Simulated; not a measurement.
# La2Au2Ge2, r2SCAN: a self-consistent calculation at fixed positions

Program: an electronic-structure code (development build), plane waves with its own PAW datasets. The cell is strained, with displaced atoms. It was generated, and needn't be a real material.

## Input

Lengths are in Å, energies in eV and positions fractional. Keys for the starting density, mixing and convergence are left out.

```yaml
crystal:
  lattice:
    - [4.532484, -0.029554, -0.046184]
    - [-2.291837, 3.86331, -0.044787]
    - [-0.084465, -0.143348, 8.437836]
  atoms:
    - { symbol: La, position: [0.001741, 0.977945, 0.019054] }
    - { symbol: La, position: [0.012745, 0.00206, 0.50697] }
    - { symbol: Au, position: [0.327679, 0.664974, 0.241444] }
    - { symbol: Au, position: [0.677973, 0.360881, 0.766281] }
    - { symbol: Ge, position: [0.363493, 0.739158, 0.773526] }
    - { symbol: Ge, position: [0.649584, 0.323526, 0.268379] }
kpoints:
  mp_grid: { grid: [5, 5, 2], shift: [0.5, 0.5, 0.0] }
magnetization:
  spin_polarized: false
scf:
  occupations: { method: fermi_dirac }
  lower_state_search: "off"
hamiltonian:
  pseudopotentials: { kind: paw }
  xc: r2scan
basis:
  ecutwfc: 500
```

## Result

- Free energy: -47467.7090 eV per cell, -7911.2848 eV per atom (its zero depends on the PAW datasets)
- Energy extrapolated to zero smearing: -47467.6800 eV per cell
- Valence electrons: 88
- k-points at the start of the run: 26
- Spin: not polarised

Electrons near each atom are the smooth valence density's integral over a sphere (radii in Å: La 1.40, Au 1.40, Ge 1.40). The spheres may overlap, only waves up to 11 Å⁻¹ are summed, and the values aren't ionic charges.

| Atom | Electrons |
|---|---|
| La 1 | 8.15 |
| La 2 | 8.09 |
| Au 3 | 18.02 |
| Au 4 | 18.02 |
| Ge 5 | 13.12 |
| Ge 6 | 13.11 |

Long-wave Fourier components of the smooth valence density, as the integral over the cell of the density times exp(-iG·r), in electrons:

| h k l | d, Å | Re | Im |
|---|---|---|---|
| 0 0 1 | 8.433 | 3.16 | -0.83 |
| 0 0 2 | 4.216 | -38.8 | 5.32 |
| 1 -1 0 | 3.928 | -14.8 | -4.18 |
| 1 0 0 | 3.881 | -15.3 | 0.29 |
| 0 1 0 | 3.847 | -10.7 | 3.19 |
| 1 0 -1 | 3.574 | 6.06 | -0.67 |
| 1 -1 -1 | 3.561 | -8.21 | 2.66 |
| 1 -1 1 | 3.561 | 5.13 | -0.28 |
| 0 1 -1 | 3.547 | -2.61 | 1.16 |
| 1 0 1 | 3.480 | -8.30 | -1.85 |
| 0 1 1 | 3.454 | 0.82 | 4.86 |
| 1 0 -2 | 2.907 | 31.8 | 3.81 |
| 0 1 -2 | 2.892 | 22.7 | 1.71 |
| 1 -1 -2 | 2.874 | 25.1 | 5.98 |

This state isn't known to be the ground state.
